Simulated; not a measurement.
# Ni2C2Ga6, a composed functional: a self-consistent calculation at fixed positions

Program: an electronic-structure code (development build), plane waves with its own PAW datasets. The cell is a known structure type with other elements put in, then strained and with its atoms displaced. It was generated, and needn't be a real material.

## Input

Lengths are in Å, energies in eV and positions fractional. Keys for the starting density, mixing and convergence are left out.

```yaml
crystal:
  lattice:
    - [2.761672, 4.846905, -0.021535]
    - [-2.781633, 4.858429, 0.019143]
    - [-2.818402, 1.62184, 6.00746]
  atoms:
    - { symbol: Ni, position: [0.997841, 0.996065, 0.996853] }
    - { symbol: Ni, position: [0.50601, 0.991826, 0.499358] }
    - { symbol: C, position: [0.232481, 0.507644, 0.745778] }
    - { symbol: C, position: [0.737929, 0.506677, 0.25609] }
    - { symbol: Ga, position: [0.5335, 0.223512, 0.752735] }
    - { symbol: Ga, position: [0.25849, 0.776391, 0.751145] }
    - { symbol: Ga, position: [0.961759, 0.510863, 0.750721] }
    - { symbol: Ga, position: [0.468444, 0.781506, 0.247732] }
    - { symbol: Ga, position: [0.74545, 0.234548, 0.246612] }
    - { symbol: Ga, position: [0.041345, 0.488568, 0.255546] }
kpoints:
  mp_grid: { grid: [2, 3, 2], shift: [0, 0, 0] }
magnetization:
  spin_polarized: false
scf:
  occupations: { method: fermi_dirac }
hamiltonian:
  pseudopotentials: { kind: paw }
  xc: { preset: r2scan0, exx: 0.205 }
basis:
  ecutwfc: 500
```

## Result

The hybrid ran on the mesh above. Its free energy and density were then corrected to a 4×4×3 mesh, by adding the change that an r2SCAN run showed between the two meshes.

- Free energy: -34907.0952 eV per cell, -3490.7095 eV per atom (its zero depends on the PAW datasets)
- Valence electrons: 122
- k-points at the start of the run: 8
- Spin: not polarised

Electrons near each atom are the smooth valence density's integral over a sphere (radii in Å: Ni 1.38, C 1.06, Ga 1.40). The spheres may overlap, only waves up to 11 Å⁻¹ are summed, and the values aren't ionic charges.

| Atom | Electrons |
|---|---|
| Ni 1 | 17.72 |
| Ni 2 | 17.75 |
| C 3 | 5.09 |
| C 4 | 5.21 |
| Ga 5 | 12.76 |
| Ga 6 | 12.78 |
| Ga 7 | 13.04 |
| Ga 8 | 13.09 |
| Ga 9 | 12.96 |
| Ga 10 | 12.67 |

Long-wave Fourier components of the smooth valence density, as its integral over the cell times exp(-iG·r), in electrons:

| h k l | d, Å | Re | Im |
|---|---|---|---|
| 0 0 1 | 5.987 | 0.10 | 0.28 |
| 1 1 0 | 4.685 | 0.38 | -0.45 |
| 0 1 1 | 4.671 | -1.05 | 0.06 |
| 1 0 0 | 4.627 | -0.98 | 0.77 |
| 1 1 1 | 4.268 | 11.7 | 1.15 |
| 1 0 -1 | 4.259 | 12.6 | -0.95 |
| 0 1 0 | 4.226 | 10.3 | 1.29 |
| 0 1 2 | 3.307 | 47.2 | 0.86 |
| 1 1 -1 | 3.297 | 47.1 | 0.46 |
| 1 0 1 | 3.260 | 43.7 | 0.58 |
| 0 0 2 | 2.994 | -32.4 | 1.23 |
| 1 0 -2 | 2.895 | 0.64 | -0.30 |
| 1 1 2 | 2.886 | -0.68 | 0.54 |
| 0 1 -1 | 2.864 | 1.96 | -1.06 |

This state isn't known to be the ground state.
